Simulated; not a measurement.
# HgSe4Cd, r2SCAN: a self-consistent calculation at fixed positions

Program: an electronic-structure code (development build), plane waves with its own PAW datasets. The cell is a known structure type with other elements put in, at an estimated volume. It was generated, and needn't be a real material.

## Input

Lengths are in Å, energies in eV and positions fractional. Keys for the starting density, mixing and convergence are left out.

```yaml
crystal:
  lattice:
    - [0.0, 0.0, 4.479644]
    - [5.938373, -5.938373, 2.239822]
    - [5.938373, 5.938373, -2.239822]
  atoms:
    - { symbol: Hg, position: [0.0, 0.0, 0.0] }
    - { symbol: Se, position: [0.424, 0.014, 0.282] }
    - { symbol: Se, position: [0.562, 0.282, 0.986] }
    - { symbol: Se, position: [0.156, 0.986, 0.718] }
    - { symbol: Se, position: [0.858, 0.718, 0.014] }
    - { symbol: Cd, position: [0.75, 0.5, 0.5] }
kpoints:
  mp_grid: { grid: [4, 2, 2], shift: [0.0, 0.5, 0.5] }
magnetization:
  spin_polarized: false
scf:
  occupations: { method: fermi_dirac, width: 0.0623 }
  lower_state_search: "off"
hamiltonian:
  pseudopotentials: { kind: paw }
  xc: r2scan
basis:
  ecutwfc: 500
```

## Result

- Free energy: -44000.6907 eV per cell, -7333.4485 eV per atom (its zero depends on the PAW datasets)
- Energy extrapolated to zero smearing: -44000.5606 eV per cell
- Valence electrons: 104
- k-points at the start of the run: 8
- Spin: not polarised

Electrons near each atom are the smooth valence density's integral over a sphere (radii in Å: Hg 1.40, Se 1.40, Cd 1.40). The spheres may overlap, only waves up to 11 Å⁻¹ are summed, and the values aren't ionic charges.

| Atom | Electrons |
|---|---|
| Hg 1 | 18.49 |
| Se 2 | 14.59 |
| Se 3 | 14.58 |
| Se 4 | 14.58 |
| Se 5 | 14.58 |
| Cd 6 | 18.50 |

Long-wave Fourier components of the smooth valence density, as its integral over the cell times exp(-iG·r), in electrons:

| h k l | d, Å | Re | Im |
|---|---|---|---|
| 0 1 0 | 8.398 | 24.0 | 0.00 |
| 0 0 1 | 8.398 | 24.0 | 0.00 |
| 0 1 1 | 5.938 | 23.7 | 0.00 |
| 0 1 -1 | 5.938 | 23.7 | 0.00 |
| 0 2 0 | 4.199 | 32.9 | 0.00 |
| 0 0 2 | 4.199 | 32.9 | 0.00 |
| 1 0 0 | 4.191 | 7.32 | 14.3 |
| 1 0 -1 | 4.191 | 7.32 | -14.3 |
| 1 1 0 | 4.191 | 7.32 | -14.3 |
| 1 1 -1 | 4.191 | 7.32 | 14.3 |
| 0 1 2 | 3.756 | -22.9 | 0.00 |
| 0 1 -2 | 3.756 | -33.0 | 0.00 |
| 0 2 1 | 3.756 | -33.0 | 0.00 |
| 0 2 -1 | 3.756 | -22.9 | 0.00 |

This state isn't known to be the ground state.
